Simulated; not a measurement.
# Se2PtRb2, B3LYP: a self-consistent calculation at fixed positions

Program: an electronic-structure code (development build), plane waves with its own PAW datasets. The cell is a known structure type with other elements put in, then strained and with its atoms displaced. It was generated, and needn't be a real material.

## Input

Lengths are in Å, energies in eV and positions fractional. Keys for the starting density, mixing and convergence are left out.

```yaml
crystal:
  lattice:
    - [-0.056687, 0.082526, 3.644475]
    - [5.144678, -3.684367, 1.66229]
    - [5.262851, 3.767159, -1.815999]
  atoms:
    - { symbol: Se, position: [0.683976, 0.80922, 0.169045] }
    - { symbol: Se, position: [0.196946, 0.241204, 0.781279] }
    - { symbol: Pt, position: [0.069472, 0.952845, 0.026944] }
    - { symbol: Rb, position: [0.552963, 0.691776, 0.701592] }
    - { symbol: Rb, position: [0.436769, 0.32257, 0.251818] }
kpoints:
  mp_grid: { grid: [4, 2, 2], shift: [0, 0, 0] }
magnetization:
  spin_polarized: false
scf:
  occupations: { method: fermi_dirac }
hamiltonian:
  pseudopotentials: { kind: paw }
  xc: b3lyp
basis:
  ecutwfc: 420
```

## Result

The hybrid ran on the mesh above. Its free energy and density were then corrected to a 5×3×3 mesh, by adding the change that a BLYP run showed between the two meshes.

- Free energy: -30054.8556 eV per cell, -6010.9711 eV per atom (its zero depends on the PAW datasets)
- Valence electrons: 68
- k-points at the start of the run: 12
- Spin: not polarised

Electrons near each atom are the smooth valence density's integral over a sphere (radii in Å: Se 1.40, Pt 1.40, Rb 1.40). The spheres may overlap, only waves up to 11 Å⁻¹ are summed, and the values aren't ionic charges.

| Atom | Electrons |
|---|---|
| Se 1 | 16.09 |
| Se 2 | 15.11 |
| Pt 3 | 17.70 |
| Rb 4 | 7.49 |
| Rb 5 | 7.49 |

Long-wave Fourier components of the smooth valence density, as the integral over the cell of the density times exp(-iG·r), in electrons:

| h k l | d, Å | Re | Im |
|---|---|---|---|
| 0 0 1 | 6.149 | 23.3 | -1.38 |
| 0 1 0 | 6.049 | 15.4 | 3.83 |
| 0 1 1 | 5.201 | 31.5 | 0.73 |
| 0 1 -1 | 3.764 | 1.49 | 10.3 |
| 1 0 -1 | 3.470 | -5.46 | -8.77 |
| 1 1 0 | 3.404 | -10.3 | -6.71 |
| 1 0 0 | 3.337 | 1.17 | -5.64 |
| 1 1 -1 | 3.221 | -8.64 | 1.10 |
| 0 1 2 | 3.170 | 27.4 | 2.55 |
| 0 2 1 | 3.129 | 19.0 | 4.72 |
| 0 0 2 | 3.074 | -13.6 | -11.2 |
| 0 2 0 | 3.025 | -15.8 | 12.9 |
| 1 -1 -1 | 2.835 | 15.3 | -5.02 |
| 1 1 1 | 2.783 | 13.5 | -3.36 |

This state isn't known to be the ground state.
